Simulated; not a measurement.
# Mg2O6V2, a composed functional: a self-consistent calculation at fixed positions

Program: an electronic-structure code (development build), plane waves with its own PAW datasets. The cell is a known structure type with other elements put in, at an estimated volume. It was generated, and needn't be a real material.

## Input

Lengths are in Å, energies in eV and positions fractional. Keys for the starting density, mixing and convergence are left out.

```yaml
crystal:
  lattice:
    - [0.0, 5.00813216, 0.0]
    - [5.00813216, 0.0, 0.0]
    - [2.50406658, 2.50406658, -3.54231504]
  atoms:
    - { symbol: Mg, position: [0.75, 0.25, 0.5] }
    - { symbol: Mg, position: [0.25, 0.75, 0.5] }
    - { symbol: O, position: [0.25, 0.25, 0.5] }
    - { symbol: O, position: [0.75, 0.75, 0.5] }
    - { symbol: V, position: [0.0, 0.0, 0.0] }
    - { symbol: V, position: [0.5, 0.5, 0.0] }
    - { symbol: O, position: [0.7451, 0.2451, 0.0] }
    - { symbol: O, position: [0.2451, 0.2549, 0.0] }
    - { symbol: O, position: [0.2549, 0.7549, 0.0] }
    - { symbol: O, position: [0.7549, 0.7451, 0.0] }
kpoints:
  mp_grid: { grid: [5, 5, 5], shift: [0.0, 0.0, 0.0] }
magnetization:
  spin_polarized: false
scf:
  occupations: { method: fermi_dirac }
  lower_state_search: "off"
hamiltonian:
  pseudopotentials: { kind: paw }
  xc:
    exchange: { pbe: { weight: 1.0, kappa: 0.916, mu: 0.1341 } }
    correlation: pbe
basis:
  ecutwfc: 420
```

## Result

- Free energy: -12964.1175 eV per cell, -1296.4118 eV per atom (its zero depends on the PAW datasets)
- Energy extrapolated to zero smearing: -12964.0743 eV per cell
- Valence electrons: 82
- k-points at the start of the run: 18
- Spin: not polarised

Electrons near each atom are the smooth valence density's integral over a sphere (radii in Å: Mg 1.40, O 0.95, V 1.40). The spheres may overlap, only waves up to 11 Å⁻¹ are summed, and the values aren't ionic charges.

| Atom | Electrons |
|---|---|
| Mg 1 | 8.77 |
| Mg 2 | 8.77 |
| O 3 | 5.89 |
| O 4 | 5.89 |
| V 5 | 15.70 |
| V 6 | 15.70 |
| O 7 | 5.89 |
| O 8 | 5.89 |
| O 9 | 5.89 |
| O 10 | 5.89 |

Long-wave Fourier components of the smooth valence density, as the integral over the cell of the density times exp(-iG·r), in electrons:

| h k l | d, Å | Re | Im |
|---|---|---|---|
| 0 0 1 | 3.542 | 13.2 | 0.00 |
| 1 -1 0 | 3.541 | 13.2 | 0.00 |
| 1 1 1 | 3.541 | 13.2 | 0.00 |
| 1 1 0 | 2.504 | 19.3 | 0.00 |
| 1 -1 1 | 2.504 | 19.3 | 0.00 |
| 1 -1 -1 | 2.504 | 19.3 | 0.00 |
| 1 1 2 | 2.504 | 19.3 | 0.00 |
| 0 2 1 | 2.504 | 19.4 | 0.00 |
| 2 0 1 | 2.504 | 19.4 | 0.00 |
| 1 2 1 | 2.135 | 0.82 | 0.00 |
| 1 2 2 | 2.135 | 0.82 | 0.00 |
| 1 -2 0 | 2.135 | -0.82 | 0.00 |
| 1 -2 -1 | 2.135 | -0.82 | 0.00 |
| 2 1 1 | 2.135 | -0.82 | 0.00 |

This state isn't known to be the ground state.
